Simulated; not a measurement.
# YbCo2O3, PBE with spin-orbit coupling: a self-consistent calculation at fixed positions

Program: an electronic-structure code (development build), plane waves with its own PAW datasets. The cell is a crystal's, with a point defect. It was generated, and needn't be a real material.

## Input

Lengths are in Å, energies in eV and positions fractional. Keys for the starting density, mixing and convergence are left out.

```yaml
crystal:
  lattice:
    - [3.412461, 0.011063, 0.015966]
    - [-1.696649, 2.969526, -0.01916]
    - [-1.664444, 0.954955, 8.227838]
  atoms:
    - { symbol: Yb, position: [0.018938, 0.980604, 0.994261], spin: 1, spin_axis: [-0.19701, 0.11303, 0.97386] }
    - { symbol: Co, position: [0.193531, 0.755807, 0.62907], spin: 3, spin_axis: [-0.19701, 0.11303, 0.97386] }
    - { symbol: Co, position: [0.814705, 0.230492, 0.360433], spin: 3, spin_axis: [-0.19701, 0.11303, 0.97386] }
    - { symbol: O, position: [0.672123, 0.272153, 0.108717] }
    - { symbol: O, position: [0.148122, 0.876033, 0.393035] }
    - { symbol: O, position: [0.85668, 0.151184, 0.597321] }
kpoints:
  mp_grid: { grid: [6, 6, 3], shift: [0.0, 0.0, 0.5] }
magnetization:
  noncollinear: true
  spin_orbit: true
scf:
  occupations: { method: fermi_dirac }
hamiltonian:
  pseudopotentials: { kind: paw_fr }
  xc: pbe
total_charge: -1
basis:
  ecutwfc: 420
```

## Result

- Free energy: -25753.9688 eV per cell, -4292.3281 eV per atom (its zero depends on the PAW datasets)
- Energy extrapolated to zero smearing: -25753.8589 eV per cell
- Valence electrons: 77
- k-points at the start of the run: 108
- Spin: spinor wavefunctions
- Total spin moment of the cell: about (0.8, 4.7, 0.1) μB

Electrons near each atom are the smooth valence density's integral over a sphere (radii in Å: Yb 1.40, Co 1.39, O 0.95). The spheres may overlap, only waves up to 11 Å⁻¹ are summed, and the values aren't ionic charges. The spin moments are the program's own, under a smooth weight round each atom that overlaps its neighbours', so an atom can show some of a neighbour's spin and they needn't add up to the total.

| Atom | Electrons | Spin moment (x, y, z), μB |
|---|---|---|
| Yb 1 | 22.39 | 0.00, 0.01, 0.00 |
| Co 2 | 16.95 | 0.34, 1.93, 0.06 |
| Co 3 | 16.97 | 0.41, 2.24, -0.01 |
| O 4 | 5.78 | 0.01, 0.06, 0.00 |
| O 5 | 5.74 | 0.11, 0.60, 0.00 |
| O 6 | 5.73 | 0.09, 0.50, 0.01 |

Long-wave Fourier components of the smooth valence density, as its integral over the cell times exp(-iG·r), in electrons:

| h k l | d, Å | Re | Im |
|---|---|---|---|
| 0 0 1 | 8.239 | -3.80 | -3.79 |
| 0 0 2 | 4.120 | 19.7 | -3.68 |
| 0 1 0 | 2.956 | 23.3 | -2.79 |
| 1 0 0 | 2.949 | 28.7 | 1.64 |
| 1 -1 -1 | 2.927 | 27.6 | -9.08 |
| 0 1 1 | 2.887 | -7.57 | -1.98 |
| 1 0 -1 | 2.883 | -11.5 | 0.62 |
| 1 -1 0 | 2.879 | -11.8 | -5.05 |
| 0 0 3 | 2.746 | 35.9 | -0.02 |
| 0 1 -1 | 2.688 | 25.9 | -1.12 |
| 1 0 1 | 2.680 | 18.7 | 2.76 |
| 1 -1 -2 | 2.651 | 20.8 | -10.2 |
| 1 -1 1 | 2.548 | 28.4 | -3.93 |
| 0 1 2 | 2.541 | 28.5 | 5.07 |

This state isn't known to be the ground state.
